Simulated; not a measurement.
# C4B4Nd2, PBE: a self-consistent calculation at fixed positions

Program: an electronic-structure code (development build), plane waves with its own PAW datasets. The cell is disordered. It was generated, and needn't be a real material.

## Input

Lengths are in Å, energies in eV and positions fractional. Keys for the starting density, mixing and convergence are left out.

```yaml
crystal:
  lattice:
    - [5.276749, 0.509272, 0.213573]
    - [-0.319634, 5.065901, 0.113785]
    - [0.788761, -0.28083, 4.206294]
  atoms:
    - { symbol: C, position: [0.441338, 0.207593, 0.847601] }
    - { symbol: C, position: [0.423764, 0.523193, 0.031544] }
    - { symbol: C, position: [0.179138, 0.401646, 0.314197] }
    - { symbol: C, position: [0.048169, 0.84575, 0.990154] }
    - { symbol: B, position: [0.080407, 0.120981, 0.54413] }
    - { symbol: B, position: [0.950105, 0.459923, 0.684355] }
    - { symbol: B, position: [0.724844, 0.7778, 0.956246] }
    - { symbol: B, position: [0.000137, 0.731826, 0.385401] }
    - { symbol: Nd, position: [0.76326, 0.244448, 0.19981] }
    - { symbol: Nd, position: [0.436517, 0.771773, 0.546216] }
kpoints:
  mp_grid: { grid: [4, 4, 4], shift: [0.0, 0.5, 0.5] }
magnetization:
  spin_polarized: false
scf:
  occupations: { method: fermi_dirac, width: 0.0528 }
  lower_state_search: "off"
hamiltonian:
  pseudopotentials: { kind: paw }
  xc: pbe
basis:
  ecutwfc: 420
```

## Result

- Free energy: -16275.2308 eV per cell, -1627.5231 eV per atom (its zero depends on the PAW datasets)
- Energy extrapolated to zero smearing: -16275.1139 eV per cell
- Valence electrons: 56
- k-points at the start of the run: 32
- Spin: not polarised

Electrons near each atom are the smooth valence density's integral over a sphere (radii in Å: C 1.06, B 1.15, Nd 1.40). The spheres may overlap, only waves up to 11 Å⁻¹ are summed, and the values aren't ionic charges.

| Atom | Electrons |
|---|---|
| C 1 | 3.44 |
| C 2 | 3.76 |
| C 3 | 3.84 |
| C 4 | 3.61 |
| B 5 | 2.73 |
| B 6 | 2.89 |
| B 7 | 2.70 |
| B 8 | 2.84 |
| Nd 9 | 11.83 |
| Nd 10 | 11.85 |

Long-wave Fourier components of the smooth valence density, as its integral over the cell times exp(-iG·r), in electrons:

| h k l | d, Å | Re | Im |
|---|---|---|---|
| 1 0 0 | 5.174 | -4.16 | 1.51 |
| 0 1 0 | 5.064 | -1.73 | 0.38 |
| 0 0 1 | 4.179 | -1.61 | -5.07 |
| 1 1 0 | 3.708 | 8.28 | -3.12 |
| 1 0 1 | 3.666 | 8.32 | 1.50 |
| 1 -1 0 | 3.537 | -6.96 | 5.95 |
| 0 1 -1 | 3.329 | 6.54 | -8.45 |
| 0 1 1 | 3.127 | -7.52 | -3.57 |
| 1 -1 1 | 3.002 | 6.64 | -2.86 |
| 1 0 -1 | 2.951 | -3.25 | 8.51 |
| 1 1 1 | 2.938 | 6.03 | 2.73 |
| 1 1 -1 | 2.634 | 0.52 | 13.0 |
| 2 0 0 | 2.587 | 2.70 | 4.31 |
| 0 2 0 | 2.532 | -10.7 | 2.66 |

This state isn't known to be the ground state.
